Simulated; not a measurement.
# Pr2O6Co2, a composed functional: a self-consistent calculation at fixed positions

Program: an electronic-structure code (development build), plane waves with its own PAW datasets. The cell is a known structure type with other elements put in, at an estimated volume. It was generated, and needn't be a real material.

## Input

Lengths are in Å, energies in eV and positions fractional. Keys for the starting density, mixing and convergence are left out.

```yaml
crystal:
  lattice:
    - [2.67014163, 1.5416099, 4.34090713]
    - [-2.67014163, 1.5416099, 4.34090713]
    - [0.0, -3.08320965, 4.34090713]
  atoms:
    - { symbol: Pr, position: [0.25, 0.25, 0.25] }
    - { symbol: Pr, position: [0.75, 0.75, 0.75] }
    - { symbol: O, position: [0.7887, 0.7113, 0.25] }
    - { symbol: O, position: [0.25, 0.7887, 0.7113] }
    - { symbol: O, position: [0.7113, 0.25, 0.7887] }
    - { symbol: O, position: [0.2113, 0.2887, 0.75] }
    - { symbol: O, position: [0.75, 0.2113, 0.2887] }
    - { symbol: O, position: [0.2887, 0.75, 0.2113] }
    - { symbol: Co, position: [0.0, 0.0, 0.0] }
    - { symbol: Co, position: [0.5, 0.5, 0.5] }
kpoints:
  mp_grid: { grid: [4, 4, 4], shift: [0.5, 0.5, 0.5] }
magnetization:
  spin_polarized: false
scf:
  occupations: { method: fermi_dirac, width: 0.0207 }
  lower_state_search: "off"
hamiltonian:
  pseudopotentials: { kind: paw }
  xc: { exchange: { rpw86: 0.64, slater: 0.36 }, correlation: pbe }
basis:
  ecutwfc: 420
```

## Result

- Free energy: -27373.1088 eV per cell, -2737.3109 eV per atom (its zero depends on the PAW datasets)
- Energy extrapolated to zero smearing: -27373.0709 eV per cell
- Valence electrons: 96
- k-points at the start of the run: 10
- Spin: not polarised

Electrons near each atom are the smooth valence density's integral over a sphere (radii in Å: Pr 1.40, O 0.95, Co 1.39). The spheres may overlap, only waves up to 11 Å⁻¹ are summed, and the values aren't ionic charges.

| Atom | Electrons |
|---|---|
| Pr 1 | 10.33 |
| Pr 2 | 10.33 |
| O 3 | 5.69 |
| O 4 | 5.69 |
| O 5 | 5.69 |
| O 6 | 5.69 |
| O 7 | 5.69 |
| O 8 | 5.69 |
| Co 9 | 18.11 |
| Co 10 | 18.11 |

Long-wave Fourier components of the smooth valence density, as the integral over the cell of the density times exp(-iG·r), in electrons:

| h k l | d, Å | Re | Im |
|---|---|---|---|
| 1 1 0 | 3.771 | 22.3 | 0.00 |
| 0 1 1 | 3.771 | 22.3 | 0.00 |
| 1 0 1 | 3.771 | 22.3 | 0.00 |
| 0 1 -1 | 2.670 | 24.0 | 0.00 |
| 1 0 -1 | 2.670 | 24.0 | 0.00 |
| 1 -1 0 | 2.670 | 24.0 | 0.00 |
| 1 2 1 | 2.662 | 24.9 | 0.00 |
| 2 1 1 | 2.662 | 24.9 | 0.00 |
| 1 1 2 | 2.662 | 24.9 | 0.00 |
| 1 2 0 | 2.274 | 6.78 | 0.00 |
| 2 1 0 | 2.274 | -6.78 | 0.00 |
| 0 2 1 | 2.274 | -6.78 | 0.00 |
| 0 1 2 | 2.274 | 6.78 | 0.00 |
| 2 0 1 | 2.274 | 6.78 | 0.00 |

This state isn't known to be the ground state. Spin polarisation was switched off, and a magnetic state may lie much lower.
